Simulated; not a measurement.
# Te4Eu4Li4, r2SCAN: a self-consistent calculation at fixed positions

Program: an electronic-structure code (development build), plane waves with its own PAW datasets. The cell is a known structure type with other elements put in, at an estimated volume. It was generated, and needn't be a real material.

## Input

Lengths are in Å, energies in eV and positions fractional. Keys for the starting density, mixing and convergence are left out.

```yaml
crystal:
  lattice:
    - [8.203409, 0.0, 0.0]
    - [0.0, 4.900848, 0.0]
    - [0.0, 0.0, 8.909284]
  atoms:
    - { symbol: Te, position: [0.2486, 0.25, 0.8934] }
    - { symbol: Te, position: [0.2514, 0.75, 0.3934] }
    - { symbol: Te, position: [0.7486, 0.25, 0.6066] }
    - { symbol: Te, position: [0.7514, 0.75, 0.1066] }
    - { symbol: Eu, position: [0.0134, 0.25, 0.1947] }
    - { symbol: Eu, position: [0.4866, 0.75, 0.6947] }
    - { symbol: Eu, position: [0.5134, 0.25, 0.3053] }
    - { symbol: Eu, position: [0.9866, 0.75, 0.8053] }
    - { symbol: Li, position: [0.1567, 0.25, 0.5751] }
    - { symbol: Li, position: [0.3433, 0.75, 0.0751] }
    - { symbol: Li, position: [0.6567, 0.25, 0.9249] }
    - { symbol: Li, position: [0.8433, 0.75, 0.4249] }
kpoints:
  mp_grid: { grid: [3, 4, 2], shift: [0.0, 0.0, 0.5] }
magnetization:
  spin_polarized: false
scf:
  occupations: { method: fermi_dirac, width: 0.11 }
  lower_state_search: standard
hamiltonian:
  pseudopotentials: { kind: paw }
  xc: r2scan
basis:
  ecutwfc: 500
```

## Result

- Free energy: -63901.9070 eV per cell, -5325.1589 eV per atom (its zero depends on the PAW datasets)
- Energy extrapolated to zero smearing: -63901.4143 eV per cell
- Valence electrons: 144
- k-points at the start of the run: 12 (the crystal's symmetry wasn't imposed)
- Spin: not polarised

Electrons near each atom are the smooth valence density's integral over a sphere (radii in Å: Te 1.40, Eu 1.40, Li 1.40). The spheres may overlap, only waves up to 11 Å⁻¹ are summed, and the values aren't ionic charges.

| Atom | Electrons |
|---|---|
| Te 1 | 14.13 |
| Te 2 | 14.13 |
| Te 3 | 14.13 |
| Te 4 | 14.13 |
| Eu 5 | 14.74 |
| Eu 6 | 14.74 |
| Eu 7 | 14.74 |
| Eu 8 | 14.74 |
| Li 9 | 2.48 |
| Li 10 | 2.48 |
| Li 11 | 2.48 |
| Li 12 | 2.48 |

Long-wave Fourier components of the smooth valence density, as its integral over the cell times exp(-iG·r), in electrons:

| h k l | d, Å | Re | Im |
|---|---|---|---|
| 1 0 1 | 6.035 | 15.0 | 0.00 |
| 1 0 -1 | 6.035 | 15.0 | 0.00 |
| 0 0 2 | 4.455 | -22.3 | 0.00 |
| 0 1 1 | 4.294 | -12.6 | 0.00 |
| 0 1 -1 | 4.294 | 12.6 | 0.00 |
| 2 0 0 | 4.102 | -3.05 | 0.00 |
| 1 0 2 | 3.915 | 36.4 | 0.00 |
| 1 0 -2 | 3.915 | -36.4 | 0.00 |
| 1 1 1 | 3.804 | -30.6 | 0.00 |
| 1 1 -1 | 3.804 | -30.6 | 0.00 |
| 1 -1 1 | 3.804 | 30.6 | 0.00 |
| 1 -1 -1 | 3.804 | 30.6 | 0.00 |
| 2 0 1 | 3.726 | -3.32 | 0.00 |
| 2 0 -1 | 3.726 | 3.32 | 0.00 |

This state isn't known to be the ground state.
